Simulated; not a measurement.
# Hg4Sb4S8, PBE: a self-consistent calculation at fixed positions

Program: an electronic-structure code (development build), plane waves with its own PAW datasets. The cell is a known structure type with other elements put in, then strained and with its atoms displaced. It was generated, and needn't be a real material.

## Input

Lengths are in Å, energies in eV and positions fractional. Keys for the starting density, mixing and convergence are left out.

```yaml
crystal:
  lattice:
    - [6.063787, -0.039703, -0.150567]
    - [-1.463898, 6.324019, -0.074313]
    - [-1.972108, -3.07473, 11.034242]
  atoms:
    - { symbol: Hg, position: [0.581571, 0.307869, 0.659167] }
    - { symbol: Hg, position: [0.434627, 0.688643, 0.333845] }
    - { symbol: Hg, position: [0.090464, 0.296273, 0.916622] }
    - { symbol: Hg, position: [0.88432, 0.71562, 0.084292] }
    - { symbol: Sb, position: [0.587885, 0.219782, 0.159337] }
    - { symbol: Sb, position: [0.399718, 0.782918, 0.84928] }
    - { symbol: Sb, position: [0.02875, 0.219736, 0.408343] }
    - { symbol: Sb, position: [0.9615, 0.797514, 0.603182] }
    - { symbol: S, position: [0.411682, 0.833941, 0.093744] }
    - { symbol: S, position: [0.600288, 0.188144, 0.907629] }
    - { symbol: S, position: [0.015229, 0.221239, 0.179548] }
    - { symbol: S, position: [0.006179, 0.77524, 0.823675] }
    - { symbol: S, position: [0.642307, 0.210181, 0.387727] }
    - { symbol: S, position: [0.382362, 0.782928, 0.622437] }
    - { symbol: S, position: [0.978818, 0.809694, 0.359268] }
    - { symbol: S, position: [0.009537, 0.200647, 0.640054] }
kpoints:
  mp_grid: { grid: [3, 3, 2], shift: [0.5, 0.5, 0.5] }
magnetization:
  spin_polarized: false
scf:
  occupations: { method: fermi_dirac }
  lower_state_search: "off"
hamiltonian:
  pseudopotentials: { kind: paw }
  xc: pbe
basis:
  ecutwfc: 420
```

## Result

- Free energy: -88407.8405 eV per cell, -5525.4900 eV per atom (its zero depends on the PAW datasets)
- Energy extrapolated to zero smearing: -88407.6995 eV per cell
- Valence electrons: 188
- k-points at the start of the run: 9
- Spin: not polarised

Electrons near each atom are the smooth valence density's integral over a sphere (radii in Å: Hg 1.40, Sb 1.40, S 1.32). The spheres may overlap, only waves up to 11 Å⁻¹ are summed, and the values aren't ionic charges.

| Atom | Electrons |
|---|---|
| Hg 1 | 18.40 |
| Hg 2 | 18.39 |
| Hg 3 | 18.41 |
| Hg 4 | 18.40 |
| Sb 5 | 13.02 |
| Sb 6 | 13.09 |
| Sb 7 | 13.10 |
| Sb 8 | 12.97 |
| S 9 | 5.28 |
| S 10 | 5.17 |
| S 11 | 5.20 |
| S 12 | 5.34 |
| S 13 | 5.36 |
| S 14 | 5.21 |
| S 15 | 5.16 |
| S 16 | 5.21 |

Long-wave Fourier components of the smooth valence density, as its integral over the cell times exp(-iG·r), in electrons:

| h k l | d, Å | Re | Im |
|---|---|---|---|
| 0 0 1 | 10.926 | 4.71 | 0.03 |
| 0 1 -1 | 6.085 | -9.64 | 2.21 |
| 0 1 0 | 6.048 | 0.94 | -0.52 |
| 1 0 0 | 5.700 | 4.78 | 4.18 |
| 1 0 -1 | 5.694 | -3.35 | -3.99 |
| 0 0 2 | 5.463 | -2.38 | -0.86 |
| 1 -1 0 | 4.917 | -6.42 | 2.41 |
| 0 1 -2 | 4.798 | 0.57 | 0.02 |
| 0 1 1 | 4.745 | 4.95 | 2.22 |
| 1 0 1 | 4.590 | 12.2 | 1.41 |
| 1 0 -2 | 4.580 | -4.19 | -0.42 |
| 1 -1 1 | 4.502 | 4.39 | -3.64 |
| 1 -1 -1 | 4.465 | -19.1 | 2.91 |
| 1 1 -1 | 3.886 | -25.9 | -2.84 |

This state isn't known to be the ground state.
